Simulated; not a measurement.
# Se4Ni2Ti2, PBEsol +U: a self-consistent calculation at fixed positions

Program: an electronic-structure code (development build), plane waves with its own PAW datasets. The cell is a known structure type with other elements put in, at an estimated volume. It was generated, and needn't be a real material.

## Input

Lengths are in Å, energies in eV and positions fractional. Keys for the starting density, mixing and convergence are left out.

```yaml
crystal:
  lattice:
    - [0.0, 5.467965, 0.0]
    - [5.467965, 0.0, 0.0]
    - [2.733982, 2.733982, -5.437556]
  atoms:
    - { symbol: Se, position: [0.375, 0.355, 0.75] }
    - { symbol: Se, position: [0.645, 0.125, 0.25] }
    - { symbol: Se, position: [0.875, 0.895, 0.75] }
    - { symbol: Se, position: [0.105, 0.625, 0.25] }
    - { symbol: Ni, position: [0.5, 0.5, 0.0], spin: 2.0 }
    - { symbol: Ni, position: [0.25, 0.75, 0.5], spin: 2.0 }
    - { symbol: Ti, position: [0.0, 0.0, 0.0], spin: 1.0 }
    - { symbol: Ti, position: [0.75, 0.25, 0.5], spin: 1.0 }
kpoints:
  mp_grid: { grid: [4, 4, 4], shift: [0.0, 0.0, 0.5] }
magnetization:
  spin_polarized: true
scf:
  occupations: { method: cold, width: 0.1031 }
hamiltonian:
  pseudopotentials: { kind: paw }
  xc: pbesol
  hubbard:
    projectors: all-electron-ortho-atomic
    sites:
      - { species: Ni, l: d, u_eff: 5.67 }
      - { species: Ti, l: d, u_eff: 1.25 }
    double_counting: amf
basis:
  ecutwfc: 420
```

## Result

- Free energy: -38259.3615 eV per cell, -4782.4202 eV per atom (its zero depends on the PAW datasets)
- Energy extrapolated to zero smearing: -38259.3598 eV per cell
- Valence electrons: 124
- k-points at the start of the run: 32 (the crystal's symmetry wasn't imposed)
- Spin: collinear
- Total spin moment of the cell: about 3.4 μB

Electrons near each atom are the smooth valence density's integral over a sphere (radii in Å: Se 1.40, Ni 1.38, Ti 1.40). The spheres may overlap, only waves up to 11 Å⁻¹ are summed, and the values aren't ionic charges. The spin moments are the program's own, from other spheres that don't overlap.

| Atom | Electrons | Spin moment, μB |
|---|---|---|
| Se 1 | 15.42 | -0.02 |
| Se 2 | 15.42 | -0.02 |
| Se 3 | 15.42 | -0.02 |
| Se 4 | 15.42 | -0.02 |
| Ni 5 | 17.45 | 0.87 |
| Ni 6 | 17.45 | 0.87 |
| Ti 7 | 11.44 | 0.54 |
| Ti 8 | 11.44 | 0.54 |

Long-wave Fourier components of the smooth valence density, as its integral over the cell times exp(-iG·r), in electrons:

| h k l | d, Å | Re | Im |
|---|---|---|---|
| 0 1 0 | 4.885 | -3.88 | 3.89 |
| 1 0 0 | 4.885 | -3.89 | -3.88 |
| 0 1 1 | 4.885 | -3.88 | -3.89 |
| 1 0 1 | 4.885 | -3.89 | 3.88 |
| 1 1 0 | 3.151 | 42.8 | 44.6 |
| 1 -1 1 | 3.151 | 42.9 | 44.6 |
| 1 -1 -1 | 3.151 | 42.9 | -44.6 |
| 1 1 2 | 3.151 | 42.8 | -44.6 |
| 0 1 -1 | 3.021 | -8.18 | -8.18 |
| 1 0 -1 | 3.021 | -8.18 | 8.18 |
| 0 1 2 | 3.021 | -8.18 | 8.18 |
| 1 0 2 | 3.021 | -8.18 | -8.18 |
| 0 2 1 | 2.734 | -0.67 | 0.00 |
| 2 0 1 | 2.734 | -0.67 | 0.00 |

This state isn't known to be the ground state.
